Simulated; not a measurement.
# Te4Y2, a composed functional: a self-consistent calculation at fixed positions

Program: an electronic-structure code (development build), plane waves with its own PAW datasets. The cell is a known structure type with other elements put in, at an estimated volume. It was generated, and needn't be a real material.

## Input

Lengths are in Å, energies in eV and positions fractional. Keys for the starting density, mixing and convergence are left out.

```yaml
crystal:
  lattice:
    - [0.0, 4.573992, 4.573992]
    - [4.573992, 0.0, 4.573992]
    - [4.573992, 4.573992, 0.0]
  atoms:
    - { symbol: Te, position: [0.625, 0.625, 0.625] }
    - { symbol: Te, position: [0.125, 0.625, 0.625] }
    - { symbol: Te, position: [0.625, 0.625, 0.125] }
    - { symbol: Te, position: [0.625, 0.125, 0.625] }
    - { symbol: "Y", position: [0.0, 0.0, 0.0] }
    - { symbol: "Y", position: [0.25, 0.25, 0.25] }
kpoints:
  mp_grid: { grid: [4, 4, 4], shift: [0.0, 0.0, 0.0] }
magnetization:
  spin_polarized: false
scf:
  occupations: { method: cold, width: 0.0127 }
  lower_state_search: "off"
hamiltonian:
  pseudopotentials: { kind: paw }
  xc: { exchange: r2scan, correlation: pbesol }
basis:
  ecutwfc: 500
```

## Result

- Free energy: -35749.3704 eV per cell, -5958.2284 eV per atom (its zero depends on the PAW datasets)
- Energy extrapolated to zero smearing: -35749.3706 eV per cell
- Valence electrons: 86
- k-points at the start of the run: 8
- Spin: not polarised

Electrons near each atom are the smooth valence density's integral over a sphere (radii in Å: Te 1.40, Y 1.40). The spheres may overlap, only waves up to 11 Å⁻¹ are summed, and the values aren't ionic charges.

| Atom | Electrons |
|---|---|
| Te 1 | 14.04 |
| Te 2 | 14.04 |
| Te 3 | 14.04 |
| Te 4 | 14.04 |
| Y 5 | 8.62 |
| Y 6 | 8.62 |

Long-wave Fourier components of the smooth valence density, as its integral over the cell times exp(-iG·r), in electrons:

| h k l | d, Å | Re | Im |
|---|---|---|---|
| 0 0 1 | 5.282 | -10.5 | 10.5 |
| 0 1 0 | 5.282 | -10.5 | 10.5 |
| 1 0 0 | 5.282 | -10.5 | 10.5 |
| 1 1 1 | 5.282 | -10.5 | -10.5 |
| 1 2 1 | 3.234 | 10.9 | 0.00 |
| 2 1 1 | 3.234 | 10.9 | 0.00 |
| 0 1 -1 | 3.234 | 10.9 | 0.00 |
| 1 0 -1 | 3.234 | 10.9 | 0.00 |
| 1 1 2 | 3.234 | 10.9 | 0.00 |
| 1 -1 0 | 3.234 | 10.9 | 0.00 |
| 0 1 2 | 2.758 | 17.0 | 17.0 |
| 0 2 1 | 2.758 | 17.0 | 17.0 |
| 1 0 2 | 2.758 | 17.0 | 17.0 |
| 1 2 2 | 2.758 | 17.0 | -17.0 |

This state isn't known to be the ground state.
